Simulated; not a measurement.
# Hf8Co7, PBE +U: a self-consistent calculation at fixed positions

Program: an electronic-structure code (development build), plane waves with its own PAW datasets. The cell is a crystal's, with a point defect. It was generated, and needn't be a real material.

## Input

Lengths are in Å, energies in eV and positions fractional. Keys for the starting density, mixing and convergence are left out.

```yaml
crystal:
  lattice:
    - [6.147801, 3.071195, 0.041927]
    - [-3.057153, 3.079628, 3.083844]
    - [0.037771, -3.062884, 6.188715]
  atoms:
    - { symbol: Hf, position: [0.957414, 0.945629, 0.974457] }
    - { symbol: Hf, position: [0.496811, 0.031063, 0.467007] }
    - { symbol: Hf, position: [0.776146, 0.517443, 0.270254] }
    - { symbol: Hf, position: [0.149844, 0.274917, 0.410105] }
    - { symbol: Hf, position: [0.24972, 0.538179, 0.736254] }
    - { symbol: Hf, position: [0.363431, 0.716082, 0.129851] }
    - { symbol: Hf, position: [0.620337, 0.273096, 0.873115] }
    - { symbol: Hf, position: [0.880128, 0.716099, 0.656794] }
    - { symbol: Co, position: [0.360532, 0.253704, 0.122868], spin: 3.0 }
    - { symbol: Co, position: [0.739162, 0.988768, 0.24749], spin: 3.0 }
    - { symbol: Co, position: [0.842889, 0.235151, 0.630398], spin: 3.0 }
    - { symbol: Co, position: [0.996086, 0.460268, 0.022933], spin: 3.0 }
    - { symbol: Co, position: [0.155503, 0.76715, 0.362881], spin: 3.0 }
    - { symbol: Co, position: [0.272768, 0.990957, 0.731793], spin: 3.0 }
    - { symbol: Co, position: [0.504074, 0.50125, 0.487993], spin: 3.0 }
kpoints:
  mp_grid: { grid: [3, 4, 3], shift: [0.0, 0.0, 0.0] }
magnetization:
  spin_polarized: true
scf:
  occupations: { method: fermi_dirac }
hamiltonian:
  pseudopotentials: { kind: paw }
  xc: pbe
  hubbard:
    sites: [{ species: Co, l: d, u_eff: 6.35 }]
    projectors: all-electron-ortho-atomic
basis:
  ecutwfc: 420
```

## Result

- Free energy: -161630.0203 eV per cell, -10775.3347 eV per atom (its zero depends on the PAW datasets)
- Energy extrapolated to zero smearing: -161629.8610 eV per cell
- Valence electrons: 327
- k-points at the start of the run: 19
- Spin: collinear

Electrons near each atom are the smooth valence density's integral over a sphere (radii in Å: Hf 1.40, Co 1.39). The spheres may overlap, only waves up to 11 Å⁻¹ are summed, and the values aren't ionic charges. The spin moments are the program's own, from other spheres that don't overlap.

| Atom | Electrons | Spin moment, μB |
|---|---|---|
| Hf 1 | 24.24 | -0.19 |
| Hf 2 | 24.49 | -0.23 |
| Hf 3 | 24.39 | -0.21 |
| Hf 4 | 24.44 | -0.19 |
| Hf 5 | 24.32 | -0.16 |
| Hf 6 | 24.33 | -0.22 |
| Hf 7 | 24.22 | -0.24 |
| Hf 8 | 24.35 | -0.17 |
| Co 9 | 16.93 | 1.73 |
| Co 10 | 16.86 | 1.75 |
| Co 11 | 17.07 | 1.73 |
| Co 12 | 17.02 | 1.74 |
| Co 13 | 17.09 | 1.71 |
| Co 14 | 17.08 | 1.69 |
| Co 15 | 17.16 | 1.69 |

Long-wave Fourier components of the smooth valence density, as its integral over the cell times exp(-iG·r), in electrons:

| h k l | d, Å | Re | Im |
|---|---|---|---|
| 0 0 1 | 6.611 | -16.6 | -9.34 |
| 1 0 0 | 6.594 | 5.67 | -10.3 |
| 0 1 0 | 5.022 | -13.9 | -6.49 |
| 1 0 -1 | 5.009 | 12.7 | -9.79 |
| 0 1 1 | 4.514 | 8.91 | 3.89 |
| 1 -1 0 | 4.484 | -18.6 | -16.5 |
| 1 0 1 | 4.390 | 13.5 | 17.8 |
| 1 -1 -1 | 4.338 | -14.1 | 3.87 |
| 1 1 0 | 3.638 | 6.38 | 24.4 |
| 0 1 -1 | 3.628 | -6.97 | 0.41 |
| 1 1 1 | 3.315 | 4.67 | 34.6 |
| 0 0 2 | 3.306 | -5.46 | -4.02 |
| 2 0 0 | 3.297 | -19.6 | 31.6 |
| 1 -1 1 | 3.296 | 13.7 | -4.70 |

This state isn't known to be the ground state.
